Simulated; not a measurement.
# Si4As2, r2SCAN: a self-consistent calculation at fixed positions

Program: an electronic-structure code (development build), plane waves with its own PAW datasets. The cell is a known structure type with other elements put in, at an estimated volume. It was generated, and needn't be a real material.

## Input

Lengths are in Å, energies in eV and positions fractional. Keys for the starting density, mixing and convergence are left out.

```yaml
crystal:
  lattice:
    - [0.0, 3.869059, 0.0]
    - [3.869059, 0.0, 0.0]
    - [1.934529, 1.934529, -6.690634]
  atoms:
    - { symbol: Si, position: [0.417, 0.417, 0.166] }
    - { symbol: Si, position: [0.167, 0.667, 0.666] }
    - { symbol: Si, position: [0.333, 0.833, 0.334] }
    - { symbol: Si, position: [0.583, 0.583, 0.834] }
    - { symbol: As, position: [0.0, 0.0, 0.0] }
    - { symbol: As, position: [0.75, 0.25, 0.5] }
kpoints:
  mp_grid: { grid: [5, 5, 3], shift: [0.0, 0.0, 0.0] }
magnetization:
  spin_polarized: false
scf:
  occupations: { method: fermi_dirac, width: 0.0591 }
  lower_state_search: "off"
hamiltonian:
  pseudopotentials: { kind: paw }
  xc: r2scan
basis:
  ecutwfc: 500
```

## Result

- Free energy: -12281.0591 eV per cell, -2046.8432 eV per atom (its zero depends on the PAW datasets)
- Energy extrapolated to zero smearing: -12281.0471 eV per cell
- Valence electrons: 46
- k-points at the start of the run: 24
- Spin: not polarised

Electrons near each atom are the smooth valence density's integral over a sphere (radii in Å: Si 1.40, As 1.40). The spheres may overlap, only waves up to 11 Å⁻¹ are summed, and the values aren't ionic charges.

| Atom | Electrons |
|---|---|
| Si 1 | 3.70 |
| Si 2 | 3.70 |
| Si 3 | 3.70 |
| Si 4 | 3.70 |
| As 5 | 13.93 |
| As 6 | 13.93 |

Long-wave Fourier components of the smooth valence density, as its integral over the cell times exp(-iG·r), in electrons:

| h k l | d, Å | Re | Im |
|---|---|---|---|
| 0 1 0 | 3.717 | 8.33 | -8.33 |
| 0 1 1 | 3.717 | 8.33 | 8.33 |
| 1 0 0 | 3.717 | 8.33 | 8.33 |
| 1 0 1 | 3.717 | 8.33 | -8.33 |
| 0 0 2 | 3.345 | 18.7 | 0.00 |
| 0 1 2 | 2.923 | 9.91 | -9.91 |
| 0 1 -1 | 2.923 | 9.91 | 9.91 |
| 1 0 2 | 2.923 | 9.91 | 9.91 |
| 1 0 -1 | 2.923 | 9.91 | -9.91 |
| 1 1 0 | 2.532 | 18.9 | 0.00 |
| 1 1 2 | 2.532 | 18.9 | 0.00 |
| 1 -1 1 | 2.532 | 18.9 | 0.00 |
| 1 -1 -1 | 2.532 | 18.9 | 0.00 |
| 0 1 3 | 2.201 | 8.09 | 8.09 |

This state isn't known to be the ground state.
